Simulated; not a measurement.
# Mg3Sb2, HSE06 with spin-orbit coupling: a self-consistent calculation at fixed positions

Program: an electronic-structure code (development build), plane waves with its own PAW datasets. The cell is strained, with displaced atoms. It was generated, and needn't be a real material.

## Input

Lengths are in Å, energies in eV and positions fractional. Keys for the starting density, mixing and convergence are left out.

```yaml
crystal:
  lattice:
    - [2.353261, 4.020078, -0.073608]
    - [-2.339093, 4.011899, -0.065338]
    - [-0.013074, -0.126813, 7.300518]
  atoms:
    - { symbol: Mg, position: [0.987181, 0.007503, 0.998667] }
    - { symbol: Sb, position: [0.385032, 0.312889, 0.241884] }
    - { symbol: Sb, position: [0.633427, 0.656887, 0.768063] }
    - { symbol: Mg, position: [0.29954, 0.387042, 0.634558] }
    - { symbol: Mg, position: [0.646305, 0.71802, 0.377295] }
kpoints:
  mp_grid: { grid: [3, 3, 2], shift: [0, 0, 0] }
magnetization:
  noncollinear: true
  spin_orbit: true
scf:
  occupations: { method: fermi_dirac }
hamiltonian:
  pseudopotentials: { kind: paw_fr }
  xc: hse06
basis:
  ecutwfc: 420
```

## Result

The hybrid ran on the mesh above. Its free energy and density were then corrected to a 5×5×3 mesh, by adding the change that a PBE run showed between the two meshes.

- Free energy: -18747.4942 eV per cell, -3749.4988 eV per atom (its zero depends on the PAW datasets)
- Valence electrons: 60
- k-points at the start of the run: 10
- Spin: spinor wavefunctions, with every site's spin moment under 0.01 μB

Electrons near each atom are the smooth valence density's integral over a sphere (radii in Å: Mg 1.40, Sb 1.40). The spheres may overlap, only waves up to 11 Å⁻¹ are summed, and the values aren't ionic charges.

| Atom | Electrons |
|---|---|
| Mg 1 | 8.60 |
| Sb 2 | 13.26 |
| Sb 3 | 13.27 |
| Mg 4 | 8.92 |
| Mg 5 | 8.92 |

Long-wave Fourier components of the smooth valence density, as its integral over the cell times exp(-iG·r), in electrons:

| h k l | d, Å | Re | Im |
|---|---|---|---|
| 0 0 1 | 7.297 | -1.30 | 0.46 |
| 1 0 0 | 4.057 | -15.2 | 0.33 |
| 0 1 0 | 4.045 | -10.1 | 1.20 |
| 1 1 0 | 4.014 | -6.71 | 1.34 |
| 0 0 2 | 3.649 | -13.5 | 1.46 |
| 1 0 -1 | 3.577 | 15.9 | -0.82 |
| 1 1 -1 | 3.570 | 2.24 | -3.01 |
| 0 1 -1 | 3.560 | 20.5 | 2.97 |
| 0 1 1 | 3.516 | 2.61 | -6.76 |
| 1 0 1 | 3.515 | 6.52 | 3.96 |
| 1 1 1 | 3.467 | 22.3 | 1.17 |
| 1 1 -2 | 2.748 | -2.36 | 1.28 |
| 1 0 -2 | 2.741 | 31.9 | 3.49 |
| 0 1 -2 | 2.729 | 28.0 | -1.99 |

This state isn't known to be the ground state.
